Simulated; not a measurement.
# Pt7Cu, PBE: a self-consistent calculation at fixed positions

Program: an electronic-structure code (development build), plane waves with its own PAW datasets. The cell is strained, with displaced atoms. It was generated, and needn't be a real material.

## Input

Lengths are in Å, energies in eV and positions fractional. Keys for the starting density, mixing and convergence are left out.

```yaml
crystal:
  lattice:
    - [0.001192, 3.748062, 3.750931]
    - [3.730186, -0.000324, 3.752446]
    - [3.725523, 3.744914, 0.004339]
  atoms:
    - { symbol: Pt, position: [0.50643, 0.500242, 0.486976] }
    - { symbol: Pt, position: [0.513068, 0.995795, 0.987453] }
    - { symbol: Pt, position: [0.493966, 0.993065, 0.514872] }
    - { symbol: Pt, position: [0.001456, 0.506146, 0.492827] }
    - { symbol: Pt, position: [0.994088, 0.491292, 0.006062] }
    - { symbol: Pt, position: [0.489072, 0.505226, 0.005385] }
    - { symbol: Pt, position: [0.002761, 0.997175, 0.489366] }
    - { symbol: Cu, position: [0.000587, 0.00203, 0.993957] }
kpoints:
  mp_grid: { grid: [4, 4, 4], shift: [0.5, 0.5, 0.5] }
magnetization:
  spin_polarized: false
scf:
  occupations: { method: fermi_dirac }
  lower_state_search: "off"
hamiltonian:
  pseudopotentials: { kind: paw }
  xc: pbe
basis:
  ecutwfc: 420
```

## Result

- Free energy: -94284.2962 eV per cell, -11785.5370 eV per atom (its zero depends on the PAW datasets)
- Energy extrapolated to zero smearing: -94284.1575 eV per cell
- Valence electrons: 145
- k-points at the start of the run: 32
- Spin: not polarised

Electrons near each atom are the smooth valence density's integral over a sphere (radii in Å: Pt 1.40, Cu 1.40). The spheres may overlap, only waves up to 11 Å⁻¹ are summed, and the values aren't ionic charges.

| Atom | Electrons |
|---|---|
| Pt 1 | 17.56 |
| Pt 2 | 17.48 |
| Pt 3 | 17.47 |
| Pt 4 | 17.47 |
| Pt 5 | 17.48 |
| Pt 6 | 17.47 |
| Pt 7 | 17.47 |
| Cu 8 | 19.10 |

Long-wave Fourier components of the smooth valence density, as its integral over the cell times exp(-iG·r), in electrons:

| h k l | d, Å | Re | Im |
|---|---|---|---|
| 0 1 0 | 4.322 | 2.69 | 1.26 |
| 1 1 1 | 4.322 | 2.71 | -2.38 |
| 1 0 0 | 4.320 | 2.76 | 0.31 |
| 0 0 1 | 4.315 | 2.76 | -0.67 |
| 1 1 0 | 3.749 | 3.14 | -1.23 |
| 1 0 1 | 3.747 | 3.02 | -1.15 |
| 0 1 1 | 3.727 | 3.02 | 3.05 |
| 2 1 1 | 2.651 | 4.21 | -2.70 |
| 0 1 -1 | 2.649 | 4.21 | -4.52 |
| 1 2 1 | 2.646 | 4.15 | 1.22 |
| 1 -1 0 | 2.644 | 4.17 | 1.36 |
| 1 0 -1 | 2.641 | 4.20 | 2.10 |
| 1 1 2 | 2.641 | 4.09 | 2.42 |
| 2 2 1 | 2.261 | 4.59 | 0.58 |

This state isn't known to be the ground state.
